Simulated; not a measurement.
# Be2Se, a composed functional: a self-consistent calculation at fixed positions

Program: an electronic-structure code (development build), plane waves with its own PAW datasets. The cell is a known structure type with other elements put in, at an estimated volume. It was generated, and needn't be a real material.

## Input

Lengths are in Å, energies in eV and positions fractional. Keys for the starting density, mixing and convergence are left out.

```yaml
crystal:
  lattice:
    - [0.0, 2.894803, 2.894803]
    - [2.894803, 0.0, 2.894803]
    - [2.894803, 2.894803, 0.0]
  atoms:
    - { symbol: Be, position: [0.25, 0.25, 0.25] }
    - { symbol: Be, position: [0.75, 0.75, 0.75] }
    - { symbol: Se, position: [0.0, 0.0, 0.0] }
kpoints:
  mp_grid: { grid: [5, 5, 5], shift: [0.0, 0.0, 0.0] }
magnetization:
  spin_polarized: false
scf:
  occupations: { method: fermi_dirac }
  lower_state_search: "off"
hamiltonian:
  pseudopotentials: { kind: paw }
  xc: { exchange: r2scan, correlation: pbe }
basis:
  ecutwfc: 500
```

## Result

- Free energy: -5661.7733 eV per cell, -1887.2578 eV per atom (its zero depends on the PAW datasets)
- Energy extrapolated to zero smearing: -5661.7539 eV per cell
- Valence electrons: 20
- k-points at the start of the run: 10
- Spin: not polarised

Electrons near each atom are the smooth valence density's integral over a sphere (radii in Å: Be 1.31, Se 1.40). The spheres may overlap, only waves up to 11 Å⁻¹ are summed, and the values aren't ionic charges.

| Atom | Electrons |
|---|---|
| Be 1 | 1.55 |
| Be 2 | 1.55 |
| Se 3 | 15.08 |

Long-wave Fourier components of the smooth valence density, as its integral over the cell times exp(-iG·r), in electrons:

| h k l | d, Å | Re | Im |
|---|---|---|---|
| 1 1 1 | 3.343 | 11.5 | 0.00 |
| 0 1 0 | 3.343 | 11.5 | 0.00 |
| 1 0 0 | 3.343 | 11.5 | 0.00 |
| 0 0 1 | 3.343 | 11.5 | 0.00 |
| 0 1 1 | 2.895 | 9.77 | 0.00 |
| 1 0 1 | 2.895 | 9.77 | 0.00 |
| 1 1 0 | 2.895 | 9.77 | 0.00 |
| 1 1 2 | 2.047 | 7.96 | 0.00 |
| 1 -1 0 | 2.047 | 7.96 | 0.00 |
| 0 1 -1 | 2.047 | 7.96 | 0.00 |
| 1 0 -1 | 2.047 | 7.96 | 0.00 |
| 1 2 1 | 2.047 | 7.96 | 0.00 |
| 2 1 1 | 2.047 | 7.96 | 0.00 |
| 0 2 1 | 1.746 | 6.67 | 0.00 |

This state isn't known to be the ground state.
